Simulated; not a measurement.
# Pt4Zr4Sb4, PBE: a self-consistent calculation at fixed positions

Program: an electronic-structure code (development build), plane waves with its own PAW datasets. The cell is a known structure type with other elements put in, then strained and with its atoms displaced. It was generated, and needn't be a real material.

## Input

Lengths are in Å, energies in eV and positions fractional. Keys for the starting density, mixing and convergence are left out.

```yaml
crystal:
  lattice:
    - [7.011466, -0.075969, -0.060004]
    - [-0.045357, 4.156007, 0.022471]
    - [-0.069077, 0.043328, 8.068034]
  atoms:
    - { symbol: Pt, position: [0.153139, 0.277482, 0.055177] }
    - { symbol: Pt, position: [0.371764, 0.758319, 0.55101] }
    - { symbol: Pt, position: [0.656806, 0.25303, 0.452803] }
    - { symbol: Pt, position: [0.857889, 0.745158, 0.940365] }
    - { symbol: Zr, position: [0.034839, 0.212801, 0.674113] }
    - { symbol: Zr, position: [0.482289, 0.727149, 0.159833] }
    - { symbol: Zr, position: [0.544627, 0.246777, 0.813958] }
    - { symbol: Zr, position: [0.961533, 0.770751, 0.315235] }
    - { symbol: Sb, position: [0.268641, 0.237918, 0.374153] }
    - { symbol: Sb, position: [0.262186, 0.766398, 0.87902] }
    - { symbol: Sb, position: [0.737787, 0.25716, 0.117685] }
    - { symbol: Sb, position: [0.749029, 0.75566, 0.613524] }
kpoints:
  mp_grid: { grid: [3, 4, 3], shift: [0.0, 0.0, 0.5] }
magnetization:
  spin_polarized: false
scf:
  occupations: { method: fermi_dirac }
  lower_state_search: "off"
hamiltonian:
  pseudopotentials: { kind: paw }
  xc: pbe
basis:
  ecutwfc: 420
```

## Result

- Free energy: -92772.4075 eV per cell, -7731.0340 eV per atom (its zero depends on the PAW datasets)
- Energy extrapolated to zero smearing: -92772.2741 eV per cell
- Valence electrons: 180
- k-points at the start of the run: 19
- Spin: not polarised

Electrons near each atom are the smooth valence density's integral over a sphere (radii in Å: Pt 1.40, Zr 1.40, Sb 1.40). The spheres may overlap, only waves up to 11 Å⁻¹ are summed, and the values aren't ionic charges.

| Atom | Electrons |
|---|---|
| Pt 1 | 17.07 |
| Pt 2 | 17.13 |
| Pt 3 | 17.20 |
| Pt 4 | 17.06 |
| Zr 5 | 9.99 |
| Zr 6 | 10.14 |
| Zr 7 | 10.06 |
| Zr 8 | 9.98 |
| Sb 9 | 13.43 |
| Sb 10 | 13.46 |
| Sb 11 | 13.50 |
| Sb 12 | 13.59 |

Long-wave Fourier components of the smooth valence density, as its integral over the cell times exp(-iG·r), in electrons:

| h k l | d, Å | Re | Im |
|---|---|---|---|
| 0 0 1 | 8.067 | 0.26 | 0.76 |
| 1 0 0 | 7.010 | -4.53 | 3.18 |
| 1 0 -1 | 5.336 | 19.3 | -2.45 |
| 1 0 1 | 5.247 | 17.6 | -2.46 |
| 0 1 0 | 4.155 | 1.51 | 0.25 |
| 0 0 2 | 4.033 | 26.7 | -1.97 |
| 0 1 1 | 3.710 | -24.1 | 4.17 |
| 0 1 -1 | 3.678 | 14.1 | -2.48 |
| 1 -1 0 | 3.609 | 2.39 | -1.16 |
| 1 1 0 | 3.541 | 0.61 | -1.00 |
| 1 0 -2 | 3.522 | -13.4 | -0.55 |
| 2 0 0 | 3.505 | -26.6 | 1.77 |
| 1 0 2 | 3.471 | 8.36 | 3.11 |
| 1 -1 -1 | 3.316 | 3.73 | 2.34 |

This state isn't known to be the ground state.
